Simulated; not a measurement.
# I4Ni6Bi4, r2SCAN: a self-consistent calculation at fixed positions

Program: an electronic-structure code (development build), plane waves with its own PAW datasets. The cell is a known structure type with other elements put in, at an estimated volume. It was generated, and needn't be a real material.

## Input

Lengths are in Å, energies in eV and positions fractional. Keys for the starting density, mixing and convergence are left out.

```yaml
crystal:
  lattice:
    - [6.080613, 4.435857, 0.0]
    - [6.080613, -4.435857, 0.0]
    - [-0.068315, -4.435857, -6.393495]
  atoms:
    - { symbol: I, position: [0.4998, 0.7435, 0.1901] }
    - { symbol: I, position: [0.0664, 0.6903, 0.8099] }
    - { symbol: I, position: [0.5002, 0.2565, 0.8099] }
    - { symbol: I, position: [0.9336, 0.3097, 0.1901] }
    - { symbol: Ni, position: [0.0, 0.0, 0.5] }
    - { symbol: Ni, position: [0.5, 0.5, 0.5] }
    - { symbol: Bi, position: [0.5157, 0.2177, 0.298] }
    - { symbol: Bi, position: [0.4843, 0.7823, 0.702] }
    - { symbol: Ni, position: [0.2276, 0.018, 0.2096] }
    - { symbol: Ni, position: [0.7724, 0.982, 0.7904] }
    - { symbol: Bi, position: [0.994, 0.2509, 0.7431] }
    - { symbol: Bi, position: [0.006, 0.7491, 0.2569] }
    - { symbol: Ni, position: [0.7737, 0.7263, 0.5] }
    - { symbol: Ni, position: [0.2263, 0.2737, 0.5] }
kpoints:
  mp_grid: { grid: [3, 3, 3], shift: [0.0, 0.0, 0.0] }
magnetization:
  spin_polarized: false
scf:
  occupations: { method: fermi_dirac, width: 0.0453 }
  lower_state_search: "off"
hamiltonian:
  pseudopotentials: { kind: paw }
  xc: r2scan
basis:
  ecutwfc: 500
```

## Result

- Free energy: -114824.5037 eV per cell, -8201.7503 eV per atom (its zero depends on the PAW datasets)
- Energy extrapolated to zero smearing: -114824.4664 eV per cell
- Valence electrons: 236
- k-points at the start of the run: 10
- Spin: not polarised

Electrons near each atom are the smooth valence density's integral over a sphere (radii in Å: I 1.40, Ni 1.38, Bi 1.40). The spheres may overlap, only waves up to 11 Å⁻¹ are summed, and the values aren't ionic charges.

| Atom | Electrons |
|---|---|
| I 1 | 15.17 |
| I 2 | 15.17 |
| I 3 | 15.17 |
| I 4 | 15.17 |
| Ni 5 | 17.47 |
| Ni 6 | 17.47 |
| Bi 7 | 12.72 |
| Bi 8 | 12.72 |
| Ni 9 | 17.44 |
| Ni 10 | 17.44 |
| Bi 11 | 12.73 |
| Bi 12 | 12.73 |
| Ni 13 | 17.45 |
| Ni 14 | 17.45 |

Long-wave Fourier components of the smooth valence density, as its integral over the cell times exp(-iG·r), in electrons:

| h k l | d, Å | Re | Im |
|---|---|---|---|
| 0 0 1 | 6.394 | -45.7 | 0.00 |
| 0 1 0 | 6.269 | 21.3 | 0.00 |
| 1 0 -1 | 6.269 | 21.3 | 0.00 |
| 0 1 1 | 6.235 | 7.27 | 0.00 |
| 1 0 0 | 6.235 | 7.27 | 0.00 |
| 1 1 0 | 6.080 | 1.56 | 0.00 |
| 1 -1 -1 | 4.436 | -34.2 | 0.00 |
| 1 1 -1 | 4.430 | 38.1 | 0.00 |
| 1 1 1 | 4.383 | -34.7 | 0.00 |
| 0 1 -1 | 3.674 | 7.77 | 0.00 |
| 1 0 -2 | 3.674 | 7.77 | 0.00 |
| 0 1 2 | 3.653 | -17.8 | 0.00 |
| 1 0 1 | 3.653 | -17.8 | 0.00 |
| 1 -1 0 | 3.645 | 43.2 | 0.00 |

This state isn't known to be the ground state.
